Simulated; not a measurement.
# Sr2NaMgO6, r2SCAN: a self-consistent calculation at fixed positions

Program: an electronic-structure code (development build), plane waves with its own PAW datasets. The cell is a known structure type with other elements put in, at an estimated volume. It was generated, and needn't be a real material.

## Input

Lengths are in Å, energies in eV and positions fractional. Keys for the starting density, mixing and convergence are left out.

```yaml
crystal:
  lattice:
    - [0.000375, 5.634361, 0.0]
    - [5.634908, 0.0, 0.0]
    - [2.815703, 2.816533, -4.008125]
  atoms:
    - { symbol: Sr, position: [0.2477, 0.7505, 0.5028] }
    - { symbol: Sr, position: [0.7523, 0.2495, 0.4972] }
    - { symbol: Na, position: [0.0, 0.0, 0.0] }
    - { symbol: Mg, position: [0.5, 0.5, 0.0] }
    - { symbol: O, position: [0.25133, 0.23293, 0.51034] }
    - { symbol: O, position: [0.74867, 0.76707, 0.48966] }
    - { symbol: O, position: [0.20984, 0.26875, 0.009] }
    - { symbol: O, position: [0.79016, 0.73125, 0.991] }
    - { symbol: O, position: [0.27428, 0.78411, 0.98446] }
    - { symbol: O, position: [0.72572, 0.21589, 0.01554] }
kpoints:
  mp_grid: { grid: [4, 4, 5], shift: [0.5, 0.5, 0.5] }
magnetization:
  spin_polarized: false
scf:
  occupations: { method: methfessel_paxton, width: 0.0683 }
  lower_state_search: "off"
hamiltonian:
  pseudopotentials: { kind: paw }
  xc: r2scan
basis:
  ecutwfc: 500
```

## Result

- Free energy: -13934.0023 eV per cell, -1393.4002 eV per atom (its zero depends on the PAW datasets)
- Energy extrapolated to zero smearing: -13934.0020 eV per cell
- Valence electrons: 75
- k-points at the start of the run: 40
- Spin: not polarised

Electrons near each atom are the smooth valence density's integral over a sphere (radii in Å: Sr 1.40, Na 1.40, Mg 1.40, O 0.95). The spheres may overlap, only waves up to 11 Å⁻¹ are summed, and the values aren't ionic charges.

| Atom | Electrons |
|---|---|
| Sr 1 | 7.99 |
| Sr 2 | 7.99 |
| Na 3 | 10.05 |
| Mg 4 | 9.91 |
| O 5 | 5.49 |
| O 6 | 5.49 |
| O 7 | 5.50 |
| O 8 | 5.50 |
| O 9 | 5.49 |
| O 10 | 5.49 |

Long-wave Fourier components of the smooth valence density, as its integral over the cell times exp(-iG·r), in electrons:

| h k l | d, Å | Re | Im |
|---|---|---|---|
| 0 1 0 | 4.611 | 1.67 | 0.00 |
| 1 0 0 | 4.610 | 0.60 | 0.00 |
| 1 0 1 | 4.609 | 1.79 | 0.00 |
| 0 1 1 | 4.609 | -1.93 | 0.00 |
| 0 0 1 | 4.008 | 13.5 | 0.00 |
| 1 1 1 | 3.984 | 13.1 | 0.00 |
| 1 -1 0 | 3.984 | 12.7 | 0.00 |
| 1 1 0 | 2.826 | 13.1 | 0.00 |
| 1 -1 1 | 2.826 | 13.4 | 0.00 |
| 1 -1 -1 | 2.825 | 12.8 | 0.00 |
| 1 1 2 | 2.825 | 13.4 | 0.00 |
| 0 2 1 | 2.817 | 14.3 | 0.00 |
| 2 0 1 | 2.817 | 14.5 | 0.00 |
| 0 1 -1 | 2.415 | 0.26 | 0.00 |

This state isn't known to be the ground state.
